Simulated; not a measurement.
# Pb4Sc4Gd4, PBE: a self-consistent calculation at fixed positions

Program: an electronic-structure code (development build), plane waves with its own PAW datasets. The cell is a known structure type with other elements put in, at an estimated volume. It was generated, and needn't be a real material.

## Input

Lengths are in Å, energies in eV and positions fractional. Keys for the starting density, mixing and convergence are left out.

```yaml
crystal:
  lattice:
    - [2.25569526, 6.76708577, -8.57552606]
    - [4.51139052, 0.0, 0.0]
    - [-2.25569526, 2.25569526, 8.57552606]
  atoms:
    - { symbol: Pb, position: [0.4366, 0.1268, 0.6902], spin: 0.0 }
    - { symbol: Pb, position: [0.9366, 0.1268, 0.1902], spin: 0.0 }
    - { symbol: Pb, position: [0.0634, 0.8732, 0.8098], spin: 0.0 }
    - { symbol: Pb, position: [0.5634, 0.8732, 0.3098], spin: 0.0 }
    - { symbol: Sc, position: [0.25, 0.0, 0.25], spin: 0.0 }
    - { symbol: Sc, position: [0.75, 0.0, 0.75], spin: 0.0 }
    - { symbol: Sc, position: [0.0, 0.5, 0.0], spin: 0.0 }
    - { symbol: Sc, position: [0.5, 0.5, 0.5], spin: 0.0 }
    - { symbol: Gd, position: [0.33745, 0.3251, 0.98765], spin: 7.0 }
    - { symbol: Gd, position: [0.83745, 0.3251, 0.48765], spin: 7.0 }
    - { symbol: Gd, position: [0.16255, 0.6749, 0.51235], spin: 7.0 }
    - { symbol: Gd, position: [0.66255, 0.6749, 0.01235], spin: 7.0 }
kpoints:
  mp_grid: { grid: [2, 4, 3], shift: [0.0, 0.5, 0.5] }
magnetization:
  spin_polarized: true
scf:
  occupations: { method: fermi_dirac }
hamiltonian:
  pseudopotentials: { kind: paw }
  xc: pbe
basis:
  ecutwfc: 420
```

## Result

- Free energy: -93503.7413 eV per cell, -7791.9784 eV per atom (its zero depends on the PAW datasets)
- Energy extrapolated to zero smearing: -93503.4677 eV per cell
- Valence electrons: 172
- k-points at the start of the run: 12
- Spin: collinear
- Total spin moment of the cell: about 29.8 μB

Electrons near each atom are the smooth valence density's integral over a sphere (radii in Å: Pb 1.40, Sc 1.40, Gd 1.40). The spheres may overlap, only waves up to 11 Å⁻¹ are summed, and the values aren't ionic charges. The spin moments are the program's own, from other spheres that don't overlap.

| Atom | Electrons | Spin moment, μB |
|---|---|---|
| Pb 1 | 12.24 | -0.04 |
| Pb 2 | 12.24 | -0.04 |
| Pb 3 | 12.24 | -0.04 |
| Pb 4 | 12.24 | -0.04 |
| Sc 5 | 9.44 | 0.00 |
| Sc 6 | 9.44 | 0.00 |
| Sc 7 | 9.44 | 0.00 |
| Sc 8 | 9.44 | 0.00 |
| Gd 9 | 15.63 | 7.12 |
| Gd 10 | 15.63 | 7.12 |
| Gd 11 | 15.63 | 7.12 |
| Gd 12 | 15.63 | 7.12 |

Long-wave Fourier components of the smooth valence density, as its integral over the cell times exp(-iG·r), in electrons:

| h k l | d, Å | Re | Im |
|---|---|---|---|
| 1 0 -1 | 8.575 | 0.50 | 0.00 |
| 0 1 0 | 4.363 | 4.06 | 0.00 |
| 1 1 -1 | 4.363 | 4.05 | 0.00 |
| 1 0 1 | 4.363 | 4.07 | 0.00 |
| 2 0 0 | 4.363 | 4.07 | 0.00 |
| 2 0 -2 | 4.288 | -24.8 | 0.00 |
| 1 -1 -1 | 3.542 | 20.6 | 0.00 |
| 2 1 -2 | 3.542 | 20.6 | 0.00 |
| 0 0 2 | 3.542 | 20.6 | 0.00 |
| 3 0 -1 | 3.542 | 20.6 | 0.00 |
| 1 -1 1 | 3.190 | 49.4 | 0.00 |
| 2 1 0 | 3.190 | 49.4 | 0.00 |
| 0 1 -2 | 2.990 | -49.8 | 0.00 |
| 1 1 1 | 2.990 | -49.8 | 0.00 |

This state isn't known to be the ground state.
